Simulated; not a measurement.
# Co2Ca4O6Cl2, r2SCAN: a self-consistent calculation at fixed positions

Program: an electronic-structure code (development build), plane waves with its own PAW datasets. The cell is a known structure type with other elements put in, at an estimated volume. It was generated, and needn't be a real material.

## Input

Lengths are in Å, energies in eV and positions fractional. Keys for the starting density, mixing and convergence are left out.

```yaml
crystal:
  lattice:
    - [3.85951403, 0.0, 0.0]
    - [0.0, 3.85951403, 0.0]
    - [0.0, 0.0, 13.69084233]
  atoms:
    - { symbol: Co, position: [0.25, 0.25, 0.2907] }
    - { symbol: Co, position: [0.75, 0.75, 0.7093] }
    - { symbol: Ca, position: [0.25, 0.25, 0.841] }
    - { symbol: Ca, position: [0.75, 0.75, 0.159] }
    - { symbol: O, position: [0.75, 0.25, 0.2637] }
    - { symbol: O, position: [0.25, 0.75, 0.2637] }
    - { symbol: O, position: [0.25, 0.75, 0.7363] }
    - { symbol: O, position: [0.75, 0.25, 0.7363] }
    - { symbol: Cl, position: [0.25, 0.25, 0.0736] }
    - { symbol: Cl, position: [0.75, 0.75, 0.9264] }
    - { symbol: O, position: [0.25, 0.25, 0.4265] }
    - { symbol: O, position: [0.75, 0.75, 0.5735] }
    - { symbol: Ca, position: [0.25, 0.25, 0.5945] }
    - { symbol: Ca, position: [0.75, 0.75, 0.4055] }
kpoints:
  mp_grid: { grid: [5, 5, 2], shift: [0.0, 0.0, 0.5] }
magnetization:
  spin_polarized: false
scf:
  occupations: { method: fermi_dirac, width: 0.0798 }
  lower_state_search: "off"
hamiltonian:
  pseudopotentials: { kind: paw }
  xc: r2scan
basis:
  ecutwfc: 500
```

## Result

- Free energy: -23145.5248 eV per cell, -1653.2518 eV per atom (its zero depends on the PAW datasets)
- Energy extrapolated to zero smearing: -23145.5232 eV per cell
- Valence electrons: 124
- k-points at the start of the run: 6
- Spin: not polarised

Electrons near each atom are the smooth valence density's integral over a sphere (radii in Å: Co 1.39, Ca 1.40, O 0.95, Cl 1.28). The spheres may overlap, only waves up to 11 Å⁻¹ are summed, and the values aren't ionic charges.

| Atom | Electrons |
|---|---|
| Co 1 | 17.28 |
| Co 2 | 17.28 |
| Ca 3 | 8.47 |
| Ca 4 | 8.47 |
| O 5 | 5.70 |
| O 6 | 5.70 |
| O 7 | 5.70 |
| O 8 | 5.70 |
| Cl 9 | 6.26 |
| Cl 10 | 6.26 |
| O 11 | 5.65 |
| O 12 | 5.65 |
| Ca 13 | 8.38 |
| Ca 14 | 8.38 |

Long-wave Fourier components of the smooth valence density, as its integral over the cell times exp(-iG·r), in electrons:

| h k l | d, Å | Re | Im |
|---|---|---|---|
| 0 0 1 | 13.691 | -14.5 | 0.00 |
| 0 0 2 | 6.845 | -36.5 | 0.00 |
| 0 0 3 | 4.564 | 14.1 | 0.00 |
| 0 1 1 | 3.715 | -16.5 | 0.00 |
| 0 1 -1 | 3.715 | 16.5 | 0.00 |
| 1 0 1 | 3.715 | -16.5 | 0.00 |
| 1 0 -1 | 3.715 | 16.5 | 0.00 |
| 0 0 4 | 3.423 | 10.1 | 0.00 |
| 0 1 2 | 3.362 | 13.9 | 0.00 |
| 0 1 -2 | 3.362 | -13.9 | 0.00 |
| 1 0 2 | 3.362 | 13.9 | 0.00 |
| 1 0 -2 | 3.362 | -13.9 | 0.00 |
| 0 1 3 | 2.947 | 14.3 | 0.00 |
| 0 1 -3 | 2.947 | -14.3 | 0.00 |

This state isn't known to be the ground state.
